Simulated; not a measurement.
# NaBrS2, PBE: a self-consistent calculation at fixed positions

Program: an electronic-structure code (development build), plane waves with its own PAW datasets. The cell is a known structure type with other elements put in, at an estimated volume. It was generated, and needn't be a real material.

## Input

Lengths are in Å, energies in eV and positions fractional. Keys for the starting density, mixing and convergence are left out.

```yaml
crystal:
  lattice:
    - [4.051746, 0.0, 0.0]
    - [-2.025873, 3.508919, 0.0]
    - [-2.025873, 1.169636, 6.702934]
  atoms:
    - { symbol: Na, position: [0.0, 0.0, 0.0] }
    - { symbol: Br, position: [0.5, 0.5, 0.5] }
    - { symbol: S, position: [0.24472, 0.75528, 0.73416] }
    - { symbol: S, position: [0.75528, 0.24472, 0.26584] }
kpoints:
  mp_grid: { grid: [5, 5, 3], shift: [0.5, 0.5, 0.0] }
magnetization:
  spin_polarized: false
scf:
  occupations: { method: fermi_dirac }
  lower_state_search: "off"
hamiltonian:
  pseudopotentials: { kind: paw }
  xc: pbe
basis:
  ecutwfc: 420
```

## Result

- Free energy: -6072.4687 eV per cell, -1518.1172 eV per atom (its zero depends on the PAW datasets)
- Energy extrapolated to zero smearing: -6072.3777 eV per cell
- Valence electrons: 28
- k-points at the start of the run: 24
- Spin: not polarised

Electrons near each atom are the smooth valence density's integral over a sphere (radii in Å: Na 1.40, Br 1.40, S 1.32). The spheres may overlap, only waves up to 11 Å⁻¹ are summed, and the values aren't ionic charges.

| Atom | Electrons |
|---|---|
| Na 1 | 8.25 |
| Br 2 | 5.77 |
| S 3 | 5.02 |
| S 4 | 5.02 |

Long-wave Fourier components of the smooth valence density, as its integral over the cell times exp(-iG·r), in electrons:

| h k l | d, Å | Re | Im |
|---|---|---|---|
| 0 0 1 | 6.703 | 1.45 | 0.00 |
| 0 1 0 | 3.457 | 3.78 | 0.00 |
| 1 0 0 | 3.457 | 3.78 | 0.00 |
| 1 -1 -1 | 3.457 | 3.78 | 0.00 |
| 0 0 2 | 3.352 | 4.18 | 0.00 |
| 0 1 1 | 3.313 | 4.08 | 0.00 |
| 1 0 -1 | 3.313 | 4.08 | 0.00 |
| 1 -1 0 | 3.313 | 4.09 | 0.00 |
| 0 1 -1 | 2.877 | 13.8 | 0.00 |
| 1 0 1 | 2.877 | 13.8 | 0.00 |
| 1 -1 -2 | 2.877 | 13.8 | 0.00 |
| 0 1 2 | 2.644 | 4.85 | 0.00 |
| 1 0 -2 | 2.644 | 4.85 | 0.00 |
| 1 -1 1 | 2.644 | 4.84 | 0.00 |

This state isn't known to be the ground state.
